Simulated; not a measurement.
# N4O4S6, a composed functional: a self-consistent calculation at fixed positions

Program: an electronic-structure code (development build), plane waves with its own PAW datasets. The cell is a known structure type with other elements put in, at an estimated volume, with no exact symmetry. It was generated, and needn't be a real material.

## Input

Lengths are in Å, energies in eV and positions fractional. Keys for the starting density, mixing and convergence are left out.

```yaml
crystal:
  lattice:
    - [-6.86154123, -0.0142865, -0.01378197]
    - [-0.00952467, -4.61022508, 0.00515638]
    - [-0.98852862, 2.29373974, 8.59617189]
  atoms:
    - { symbol: "N", position: [0.879084, 0.214256, 0.310916] }
    - { symbol: "N", position: [0.609288, 0.870338, 0.685592] }
    - { symbol: "N", position: [0.104185, 0.809887, 0.68234] }
    - { symbol: "N", position: [0.363457, 0.098895, 0.315203] }
    - { symbol: O, position: [0.810504, 0.709299, 0.133873] }
    - { symbol: O, position: [0.668469, 0.560411, 0.879417] }
    - { symbol: O, position: [0.187558, 0.301064, 0.865568] }
    - { symbol: O, position: [0.329535, 0.445569, 0.147785] }
    - { symbol: S, position: [0.760407, 0.825813, 0.99379] }
    - { symbol: S, position: [0.251734, 0.121646, 0.01419] }
    - { symbol: S, position: [0.862298, 0.891138, 0.322025] }
    - { symbol: S, position: [0.623312, 0.558362, 0.69828] }
    - { symbol: S, position: [0.125384, 0.110468, 0.667414] }
    - { symbol: S, position: [0.369845, 0.470411, 0.298318] }
kpoints:
  mp_grid: { grid: [3, 4, 2], shift: [0.5, 0.5, 0.5] }
magnetization:
  spin_polarized: false
scf:
  occupations: { method: fermi_dirac }
  lower_state_search: "off"
hamiltonian:
  pseudopotentials: { kind: paw }
  xc:
    exchange: { pbe: { weight: 1.0, kappa: 0.686, mu: 0.1886 } }
    correlation: pbe
basis:
  ecutwfc: 420
```

## Result

- Free energy: -9136.4839 eV per cell, -652.6060 eV per atom (its zero depends on the PAW datasets)
- Energy extrapolated to zero smearing: -9136.4640 eV per cell
- Valence electrons: 80
- k-points at the start of the run: 12
- Spin: not polarised

Electrons near each atom are the smooth valence density's integral over a sphere (radii in Å: N 1.02, O 0.95, S 1.32). The spheres may overlap, only waves up to 11 Å⁻¹ are summed, and the values aren't ionic charges.

| Atom | Electrons |
|---|---|
| N 1 | 4.87 |
| N 2 | 4.98 |
| N 3 | 5.04 |
| N 4 | 4.55 |
| O 5 | 5.88 |
| O 6 | 5.92 |
| O 7 | 5.58 |
| O 8 | 6.08 |
| S 9 | 6.75 |
| S 10 | 5.37 |
| S 11 | 6.16 |
| S 12 | 6.52 |
| S 13 | 6.26 |
| S 14 | 7.04 |

Long-wave Fourier components of the smooth valence density, as its integral over the cell times exp(-iG·r), in electrons:

| h k l | d, Å | Re | Im |
|---|---|---|---|
| 0 0 1 | 8.601 | 10.1 | -1.19 |
| 1 0 0 | 6.818 | -0.79 | -0.12 |
| 1 0 1 | 5.663 | -2.26 | 0.93 |
| 1 0 -1 | 5.072 | -0.72 | 0.83 |
| 0 1 0 | 4.455 | -0.57 | 2.01 |
| 0 1 -1 | 4.451 | -1.88 | 0.51 |
| 0 0 2 | 4.300 | -16.4 | -0.65 |
| 1 0 2 | 3.838 | 0.24 | 0.95 |
| 1 1 0 | 3.787 | -11.1 | -2.15 |
| 1 -1 1 | 3.771 | 15.0 | -0.43 |
| 1 1 -1 | 3.684 | -25.2 | 0.15 |
| 1 -1 0 | 3.675 | 27.9 | -0.05 |
| 0 1 1 | 3.597 | -12.8 | 0.89 |
| 0 1 -2 | 3.589 | -10.2 | 1.55 |

This state isn't known to be the ground state.
